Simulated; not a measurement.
# Br4Be2O6B2Sc2, a composed functional: a self-consistent calculation at fixed positions

Program: an electronic-structure code (development build), plane waves with its own PAW datasets. The cell is a stack of two films. It was generated, and needn't be a real material.

## Input

Lengths are in Å, energies in eV and positions fractional. Keys for the starting density, mixing and convergence are left out.

```yaml
crystal:
  lattice:
    - [5.709382, 0.096903, 0.075391]
    - [-2.318526, 4.617132, 0.040844]
    - [0.143899, 0.170783, 11.069234]
  atoms:
    - { symbol: Br, position: [0.303629, 0.387738, 0.342491] }
    - { symbol: Br, position: [0.782316, 0.153628, 0.223851] }
    - { symbol: Br, position: [0.940899, 0.743151, 0.492931] }
    - { symbol: Br, position: [0.112429, 0.794626, 0.107249] }
    - { symbol: Be, position: [0.046685, 0.536586, 0.287204] }
    - { symbol: Be, position: [0.054592, 0.012855, 0.275503] }
    - { symbol: O, position: [0.465536, 0.456301, 0.911267] }
    - { symbol: O, position: [0.773281, 0.200675, 0.925254] }
    - { symbol: O, position: [0.080054, 0.757207, 0.921187] }
    - { symbol: O, position: [0.742518, 0.805056, 0.729859] }
    - { symbol: O, position: [0.451524, 0.086854, 0.76075] }
    - { symbol: O, position: [0.159857, 0.483274, 0.725972] }
    - { symbol: B, position: [0.756491, 0.485429, 0.922261] }
    - { symbol: B, position: [0.445627, 0.857743, 0.736628] }
    - { symbol: Sc, position: [0.790323, 0.47184, 0.665588] }
    - { symbol: Sc, position: [0.113479, 0.135949, 0.843562] }
kpoints:
  mp_grid: { grid: [4, 4, 2], shift: [0.0, 0.0, 0.0] }
magnetization:
  spin_polarized: false
scf:
  occupations: { method: fermi_dirac, width: 0.0495 }
  lower_state_search: "off"
hamiltonian:
  pseudopotentials: { kind: paw }
  xc: { exchange: r2scan, correlation: pbesol }
basis:
  ecutwfc: 500
```

## Result

- Free energy: -19412.8894 eV per cell, -1213.3056 eV per atom (its zero depends on the PAW datasets)
- Energy extrapolated to zero smearing: -19412.8894 eV per cell
- Valence electrons: 96
- k-points at the start of the run: 20
- Spin: not polarised

Electrons near each atom are the smooth valence density's integral over a sphere (radii in Å: Br 1.40, Be 1.31, O 0.95, B 1.15, Sc 1.40). The spheres may overlap, only waves up to 11 Å⁻¹ are summed, and the values aren't ionic charges.

| Atom | Electrons |
|---|---|
| Br 1 | 6.36 |
| Br 2 | 6.32 |
| Br 3 | 6.29 |
| Br 4 | 6.21 |
| Be 5 | 2.27 |
| Be 6 | 2.30 |
| O 7 | 5.66 |
| O 8 | 5.70 |
| O 9 | 5.69 |
| O 10 | 5.65 |
| O 11 | 6.04 |
| O 12 | 5.62 |
| B 13 | 3.12 |
| B 14 | 4.01 |
| Sc 15 | 9.73 |
| Sc 16 | 9.60 |

Long-wave Fourier components of the smooth valence density, as its integral over the cell times exp(-iG·r), in electrons:

| h k l | d, Å | Re | Im |
|---|---|---|---|
| 0 0 1 | 11.062 | 12.6 | 28.0 |
| 0 0 2 | 5.531 | -19.1 | 13.4 |
| 1 0 0 | 5.143 | 14.8 | 2.78 |
| 1 0 1 | 4.731 | -3.20 | -6.25 |
| 0 1 0 | 4.654 | -5.57 | -3.26 |
| 1 0 -1 | 4.599 | 5.02 | -2.96 |
| 1 -1 0 | 4.578 | 0.46 | -9.97 |
| 0 1 1 | 4.337 | 7.58 | -8.57 |
| 0 1 -1 | 4.244 | 6.27 | -1.53 |
| 1 -1 1 | 4.235 | 3.84 | 1.15 |
| 1 -1 -1 | 4.226 | -7.80 | -2.14 |
| 1 0 2 | 3.838 | 14.8 | -0.68 |
| 1 0 -2 | 3.699 | -6.42 | 2.18 |
| 0 0 3 | 3.688 | 1.64 | 2.69 |

This state isn't known to be the ground state.
